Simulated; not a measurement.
# W2La2O8, PBE: a self-consistent calculation at fixed positions

Program: an electronic-structure code (development build), plane waves with its own PAW datasets. The cell is a known structure type with other elements put in, then strained and with its atoms displaced. It was generated, and needn't be a real material.

## Input

Lengths are in Å, energies in eV and positions fractional. Keys for the starting density, mixing and convergence are left out.

```yaml
crystal:
  lattice:
    - [0.000583, 5.56621, 0.00022]
    - [5.568845, 0.000583, -0.001049]
    - [2.785872, 2.783154, -6.147796]
  atoms:
    - { symbol: W, position: [0.381325, 0.133974, 0.738221] }
    - { symbol: W, position: [0.622827, 0.883503, 0.252087] }
    - { symbol: La, position: [0.866616, 0.630568, 0.743699] }
    - { symbol: La, position: [0.120729, 0.372991, 0.263485] }
    - { symbol: O, position: [0.222846, 0.341608, 0.574305] }
    - { symbol: O, position: [0.83959, 0.19645, 0.08969] }
    - { symbol: O, position: [0.692577, 0.063942, 0.585048] }
    - { symbol: O, position: [0.554405, 0.713313, 0.078673] }
    - { symbol: O, position: [0.775493, 0.638857, 0.416494] }
    - { symbol: O, position: [0.1499, 0.813903, 0.913743] }
    - { symbol: O, position: [0.301711, 0.923917, 0.415276] }
    - { symbol: O, position: [0.4285, 0.280504, 0.916447] }
kpoints:
  mp_grid: { grid: [4, 4, 3], shift: [0.0, 0.0, 0.5] }
magnetization:
  spin_polarized: false
scf:
  occupations: { method: fermi_dirac }
  lower_state_search: "off"
hamiltonian:
  pseudopotentials: { kind: paw }
  xc: pbe
basis:
  ecutwfc: 420
```

## Result

- Free energy: -37820.1335 eV per cell, -3151.6778 eV per atom (its zero depends on the PAW datasets)
- Energy extrapolated to zero smearing: -37819.9528 eV per cell
- Valence electrons: 98
- k-points at the start of the run: 26
- Spin: not polarised

Electrons near each atom are the smooth valence density's integral over a sphere (radii in Å: W 1.40, La 1.40, O 0.95). The spheres may overlap, only waves up to 11 Å⁻¹ are summed, and the values aren't ionic charges.

| Atom | Electrons |
|---|---|
| W 1 | 13.56 |
| W 2 | 13.41 |
| La 3 | 8.08 |
| La 4 | 8.10 |
| O 5 | 5.76 |
| O 6 | 5.75 |
| O 7 | 5.77 |
| O 8 | 5.64 |
| O 9 | 5.71 |
| O 10 | 5.69 |
| O 11 | 5.76 |
| O 12 | 5.69 |

Long-wave Fourier components of the smooth valence density, as its integral over the cell times exp(-iG·r), in electrons:

| h k l | d, Å | Re | Im |
|---|---|---|---|
| 0 0 1 | 6.147 | -2.13 | -0.27 |
| 0 1 1 | 5.074 | 9.52 | 0.90 |
| 0 1 0 | 5.072 | 10.0 | -0.84 |
| 1 0 0 | 5.071 | -11.2 | 0.21 |
| 1 0 1 | 5.071 | 8.98 | -0.09 |
| 1 1 1 | 3.937 | 1.39 | -0.42 |
| 1 -1 0 | 3.936 | -0.10 | -0.43 |
| 1 1 2 | 3.316 | 26.2 | -0.91 |
| 1 -1 -1 | 3.316 | -26.3 | -1.47 |
| 1 1 0 | 3.315 | -25.2 | 0.13 |
| 1 -1 1 | 3.314 | 26.5 | 2.01 |
| 0 1 2 | 3.301 | -13.2 | -0.88 |
| 1 0 -1 | 3.300 | -11.7 | 0.76 |
| 0 1 -1 | 3.300 | -11.3 | 0.55 |

This state isn't known to be the ground state.
